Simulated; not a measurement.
# Li2Ta2O5, LDA: a self-consistent calculation at fixed positions

Program: an electronic-structure code (development build), plane waves with its own PAW datasets. The cell is a crystal's, with a point defect. It was generated, and needn't be a real material.

## Input

Lengths are in Å, energies in eV and positions fractional. Keys for the starting density, mixing and convergence are left out.

```yaml
crystal:
  lattice:
    - [5.320436, -0.05417, -0.004832]
    - [-2.707131, 4.642113, 0.020668]
    - [0.026969, -3.057895, 4.670356]
  atoms:
    - { symbol: Li, position: [0.276637, 0.562764, 0.85675] }
    - { symbol: Li, position: [0.782778, 0.569978, 0.373832] }
    - { symbol: Ta, position: [0.014538, 0.011215, 0.00386] }
    - { symbol: Ta, position: [0.516808, 0.004959, 0.525551] }
    - { symbol: O, position: [0.107163, 0.487519, 0.197887] }
    - { symbol: O, position: [0.728141, 0.833299, 0.223315] }
    - { symbol: O, position: [0.357825, 0.097636, 0.221206] }
    - { symbol: O, position: [0.245452, 0.096775, 0.73028] }
    - { symbol: O, position: [0.645011, 0.870196, 0.721677] }
kpoints:
  mp_grid: { grid: [4, 5, 4], shift: [0.0, 0.5, 0.0] }
magnetization:
  spin_polarized: false
scf:
  occupations: { method: fermi_dirac, width: 0.0524 }
  lower_state_search: "off"
hamiltonian:
  pseudopotentials: { kind: paw }
  xc: lda
basis:
  ecutwfc: 420
```

## Result

- Free energy: -22552.1762 eV per cell, -2505.7974 eV per atom (its zero depends on the PAW datasets)
- Energy extrapolated to zero smearing: -22552.1748 eV per cell
- Valence electrons: 62
- k-points at the start of the run: 42
- Spin: not polarised

Electrons near each atom are the smooth valence density's integral over a sphere (radii in Å: Li 1.40, Ta 1.40, O 0.95). The spheres may overlap, only waves up to 11 Å⁻¹ are summed, and the values aren't ionic charges.

| Atom | Electrons |
|---|---|
| Li 1 | 2.77 |
| Li 2 | 3.05 |
| Ta 3 | 11.53 |
| Ta 4 | 11.46 |
| O 5 | 5.64 |
| O 6 | 5.64 |
| O 7 | 5.68 |
| O 8 | 5.73 |
| O 9 | 5.77 |

Long-wave Fourier components of the smooth valence density, as its integral over the cell times exp(-iG·r), in electrons:

| h k l | d, Å | Re | Im |
|---|---|---|---|
| 0 0 1 | 4.682 | 1.88 | -3.67 |
| 1 -1 0 | 4.421 | 3.93 | 2.91 |
| 0 1 -1 | 4.373 | -1.77 | -7.65 |
| 1 0 0 | 4.348 | -2.82 | -3.04 |
| 0 1 0 | 3.871 | 21.5 | 2.74 |
| 1 -1 1 | 3.867 | 11.8 | 3.67 |
| 1 0 -1 | 3.825 | 14.5 | -0.44 |
| 1 -1 -1 | 2.810 | 12.5 | 0.77 |
| 1 0 1 | 2.788 | 13.8 | -8.32 |
| 0 1 -2 | 2.784 | 4.72 | 4.32 |
| 1 -2 1 | 2.687 | 6.38 | -4.72 |
| 2 -1 0 | 2.660 | 1.07 | 3.59 |
| 1 1 -1 | 2.640 | 7.24 | -3.53 |
| 0 1 1 | 2.408 | -0.76 | 4.25 |

This state isn't known to be the ground state.
